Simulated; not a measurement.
# Se4Cu4O12, PBE +U: a self-consistent calculation at fixed positions

Program: an electronic-structure code (development build), plane waves with its own PAW datasets. The cell is a known structure type with other elements put in, at an estimated volume. It was generated, and needn't be a real material.

## Input

Lengths are in Å, energies in eV and positions fractional. Keys for the starting density, mixing and convergence are left out.

```yaml
crystal:
  lattice:
    - [3.89468102, 6.42736559, 0.0]
    - [3.89468102, -6.42736559, 0.0]
    - [-0.683012, 0.0, 6.07669996]
  atoms:
    - { symbol: Se, position: [0.40538, 0.15538, 0.32661] }
    - { symbol: Se, position: [0.90538, 0.65538, 0.32661] }
    - { symbol: Se, position: [0.09462, 0.34462, 0.67339] }
    - { symbol: Se, position: [0.59462, 0.84462, 0.67339] }
    - { symbol: Cu, position: [0.0, 0.0, 0.0], spin: 1.0 }
    - { symbol: Cu, position: [0.5, 0.5, 0.0], spin: 1.0 }
    - { symbol: Cu, position: [0.25, 0.75, 0.0], spin: 1.0 }
    - { symbol: Cu, position: [0.75, 0.25, 0.0], spin: 1.0 }
    - { symbol: O, position: [0.1693, 0.1286, 0.2873] }
    - { symbol: O, position: [0.6693, 0.6286, 0.2873] }
    - { symbol: O, position: [0.1214, 0.5807, 0.7127] }
    - { symbol: O, position: [0.6214, 0.0807, 0.7127] }
    - { symbol: O, position: [0.3307, 0.3714, 0.7127] }
    - { symbol: O, position: [0.8307, 0.8714, 0.7127] }
    - { symbol: O, position: [0.3786, 0.9193, 0.2873] }
    - { symbol: O, position: [0.8786, 0.4193, 0.2873] }
    - { symbol: O, position: [0.4794, 0.2294, 0.0602] }
    - { symbol: O, position: [0.9794, 0.7294, 0.0602] }
    - { symbol: O, position: [0.0206, 0.2706, 0.9398] }
    - { symbol: O, position: [0.5206, 0.7706, 0.9398] }
kpoints:
  mp_grid: { grid: [3, 3, 3], shift: [0.5, 0.5, 0.5] }
magnetization:
  spin_polarized: true
scf:
  occupations: { method: fermi_dirac }
hamiltonian:
  pseudopotentials: { kind: paw }
  xc: pbe
  hubbard: { projectors: atomic, sites: [{ species: Cu, l: d, u_eff: 4.89 }] }
basis:
  ecutwfc: 420
```

## Result

- Free energy: -55166.5376 eV per cell, -2758.3269 eV per atom (its zero depends on the PAW datasets)
- Energy extrapolated to zero smearing: -55166.5300 eV per cell
- Valence electrons: 212
- k-points at the start of the run: 10
- Spin: collinear

Electrons near each atom are the smooth valence density's integral over a sphere (radii in Å: Se 1.40, Cu 1.40, O 0.95). The spheres may overlap, only waves up to 11 Å⁻¹ are summed, and the values aren't ionic charges. The spin moments are the program's own, from other spheres that don't overlap.

| Atom | Electrons | Spin moment, μB |
|---|---|---|
| Se 1 | 16.58 | 0.01 |
| Se 2 | 16.58 | 0.01 |
| Se 3 | 16.58 | 0.01 |
| Se 4 | 16.58 | 0.01 |
| Cu 5 | 18.63 | 0.54 |
| Cu 6 | 18.63 | 0.54 |
| Cu 7 | 18.63 | 0.54 |
| Cu 8 | 18.63 | 0.54 |
| O 9 | 5.73 | 0.10 |
| O 10 | 5.73 | 0.10 |
| O 11 | 5.73 | 0.10 |
| O 12 | 5.73 | 0.10 |
| O 13 | 5.73 | 0.10 |
| O 14 | 5.73 | 0.10 |
| O 15 | 5.73 | 0.10 |
| O 16 | 5.73 | 0.10 |
| O 17 | 5.69 | 0.18 |
| O 18 | 5.69 | 0.18 |
| O 19 | 5.69 | 0.18 |
| O 20 | 5.69 | 0.18 |

Long-wave Fourier components of the smooth valence density, as the integral over the cell of the density times exp(-iG·r), in electrons:

| h k l | d, Å | Re | Im |
|---|---|---|---|
| 0 0 1 | 6.077 | 54.1 | 0.00 |
| 1 -1 1 | 4.416 | -63.4 | 0.00 |
| 1 -1 -1 | 4.416 | 63.4 | 0.00 |
| 1 1 0 | 3.870 | 1.12 | 0.00 |
| 1 1 -1 | 3.443 | 92.5 | 0.00 |
| 0 2 0 | 3.316 | -26.1 | 0.00 |
| 2 0 0 | 3.316 | 26.1 | 0.00 |
| 2 -2 0 | 3.214 | 29.2 | 0.00 |
| 1 1 1 | 3.111 | 62.2 | 0.00 |
| 0 0 2 | 3.038 | 15.1 | 0.00 |
| 0 2 -1 | 3.035 | 28.7 | 0.00 |
| 2 0 -1 | 3.035 | -28.7 | 0.00 |
| 2 -2 1 | 2.841 | 52.7 | 0.00 |
| 2 -2 -1 | 2.841 | 52.7 | 0.00 |

This state isn't known to be the ground state.
